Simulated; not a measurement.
# Rh2YSi2, PBE: a self-consistent calculation at fixed positions

Program: an electronic-structure code (development build), plane waves with its own PAW datasets. The cell is strained, with displaced atoms. It was generated, and needn't be a real material.

## Input

Lengths are in Å, energies in eV and positions fractional. Keys for the starting density, mixing and convergence are left out.

```yaml
crystal:
  lattice:
    - [0.050958, 4.036096, 0.010636]
    - [4.092839, 0.050958, 0.021303]
    - [2.045686, 2.03044, -5.225922]
  atoms:
    - { symbol: Rh, position: [0.747876, 0.193848, 0.535497] }
    - { symbol: Rh, position: [0.271671, 0.759352, 0.5109] }
    - { symbol: "Y", position: [0.027368, 0.003769, 0.002007] }
    - { symbol: Si, position: [0.373038, 0.399989, 0.271414] }
    - { symbol: Si, position: [0.602045, 0.623407, 0.753063] }
kpoints:
  mp_grid: { grid: [5, 5, 4], shift: [0.0, 0.5, 0.5] }
magnetization:
  spin_polarized: true
  magnetic_field: 2.46
scf:
  occupations: { method: fermi_dirac }
hamiltonian:
  pseudopotentials: { kind: paw }
  xc: pbe
basis:
  ecutwfc: 420
```

## Result

- Free energy: -17930.9266 eV per cell, -3586.1853 eV per atom (its zero depends on the PAW datasets)
- Energy extrapolated to zero smearing: -17930.8935 eV per cell
- Valence electrons: 53
- k-points at the start of the run: 50
- Spin: collinear, with every site's spin moment under 0.01 μB

Electrons near each atom are the smooth valence density's integral over a sphere (radii in Å: Rh 1.40, Y 1.40, Si 1.40). The spheres may overlap, only waves up to 11 Å⁻¹ are summed, and the values aren't ionic charges.

| Atom | Electrons |
|---|---|
| Rh 1 | 16.57 |
| Rh 2 | 16.60 |
| Y 3 | 8.80 |
| Si 4 | 3.67 |
| Si 5 | 4.00 |

Long-wave Fourier components of the smooth valence density, as its integral over the cell times exp(-iG·r), in electrons:

| h k l | d, Å | Re | Im |
|---|---|---|---|
| 0 0 1 | 5.242 | -20.6 | 4.13 |
| 0 1 0 | 3.825 | 9.02 | 0.82 |
| 0 1 1 | 3.799 | 1.22 | 0.08 |
| 1 0 0 | 3.772 | 1.88 | -1.24 |
| 1 0 1 | 3.760 | 4.20 | -1.22 |
| 1 1 1 | 2.910 | -13.6 | 0.05 |
| 1 -1 0 | 2.838 | -13.3 | 3.83 |
| 0 1 -1 | 2.671 | 0.36 | -1.63 |
| 1 0 -1 | 2.648 | 8.27 | -0.31 |
| 0 1 2 | 2.644 | 6.52 | -0.62 |
| 1 0 2 | 2.635 | 6.89 | -1.47 |
| 0 0 2 | 2.621 | 20.8 | -5.26 |
| 1 1 0 | 2.556 | 21.9 | 0.70 |
| 1 1 2 | 2.533 | 21.4 | -4.54 |

This state isn't known to be the ground state.
